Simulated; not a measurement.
# DyBrBi2O4, PBE: a self-consistent calculation at fixed positions

Program: an electronic-structure code (development build), plane waves with its own PAW datasets. The cell is strained, with displaced atoms. It was generated, and needn't be a real material.

## Input

Lengths are in Å, energies in eV and positions fractional. Keys for the starting density, mixing and convergence are left out.

```yaml
crystal:
  lattice:
    - [3.886249, -0.023406, -0.006598]
    - [-0.023406, 3.870391, -0.000645]
    - [-0.015581, -0.001523, 9.197362]
  atoms:
    - { symbol: Dy, position: [0.058483, 0.974472, 0.028315] }
    - { symbol: Br, position: [0.9748, 0.025715, 0.532904] }
    - { symbol: Bi, position: [0.46289, 0.457036, 0.704796] }
    - { symbol: Bi, position: [0.603156, 0.517393, 0.283079] }
    - { symbol: O, position: [0.444785, 0.931457, 0.855552] }
    - { symbol: O, position: [0.04638, 0.4703, 0.873624] }
    - { symbol: O, position: [0.50926, 0.075754, 0.1153] }
    - { symbol: O, position: [0.974479, 0.570612, 0.172673] }
kpoints:
  mp_grid: { grid: [5, 5, 2], shift: [0.5, 0.0, 0.5] }
magnetization:
  spin_polarized: false
scf:
  occupations: { method: fermi_dirac }
  lower_state_search: "off"
hamiltonian:
  pseudopotentials: { kind: paw }
  xc: pbe
basis:
  ecutwfc: 420
```

## Result

- Free energy: -40447.9149 eV per cell, -5055.9894 eV per atom (its zero depends on the PAW datasets)
- Energy extrapolated to zero smearing: -40447.5570 eV per cell
- Valence electrons: 81
- k-points at the start of the run: 25
- Spin: not polarised

Electrons near each atom are the smooth valence density's integral over a sphere (radii in Å: Dy 1.40, Br 1.40, Bi 1.40, O 0.95). The spheres may overlap, only waves up to 11 Å⁻¹ are summed, and the values aren't ionic charges.

| Atom | Electrons |
|---|---|
| Dy 1 | 18.34 |
| Br 2 | 6.11 |
| Bi 3 | 12.63 |
| Bi 4 | 13.21 |
| O 5 | 5.57 |
| O 6 | 5.57 |
| O 7 | 5.72 |
| O 8 | 5.93 |

Long-wave Fourier components of the smooth valence density, as the integral over the cell of the density times exp(-iG·r), in electrons:

| h k l | d, Å | Re | Im |
|---|---|---|---|
| 0 0 1 | 9.197 | 20.4 | -2.43 |
| 0 0 2 | 4.599 | -3.56 | -7.99 |
| 1 0 0 | 3.886 | 0.51 | -3.13 |
| 0 1 0 | 3.870 | -0.91 | 1.17 |
| 1 0 -1 | 3.584 | 2.95 | -3.27 |
| 1 0 1 | 3.575 | 22.1 | -11.8 |
| 0 1 -1 | 3.568 | 11.8 | 3.35 |
| 0 1 1 | 3.567 | 18.4 | 3.04 |
| 0 0 3 | 3.066 | 4.69 | -1.82 |
| 1 0 -2 | 2.973 | 24.1 | -3.84 |
| 1 0 2 | 2.963 | 22.8 | -9.17 |
| 0 1 -2 | 2.962 | 31.6 | 6.23 |
| 0 1 2 | 2.961 | 26.8 | -5.01 |
| 1 -1 0 | 2.759 | 10.5 | -11.0 |

This state isn't known to be the ground state. Spin polarisation was switched off, and a magnetic state may lie much lower.
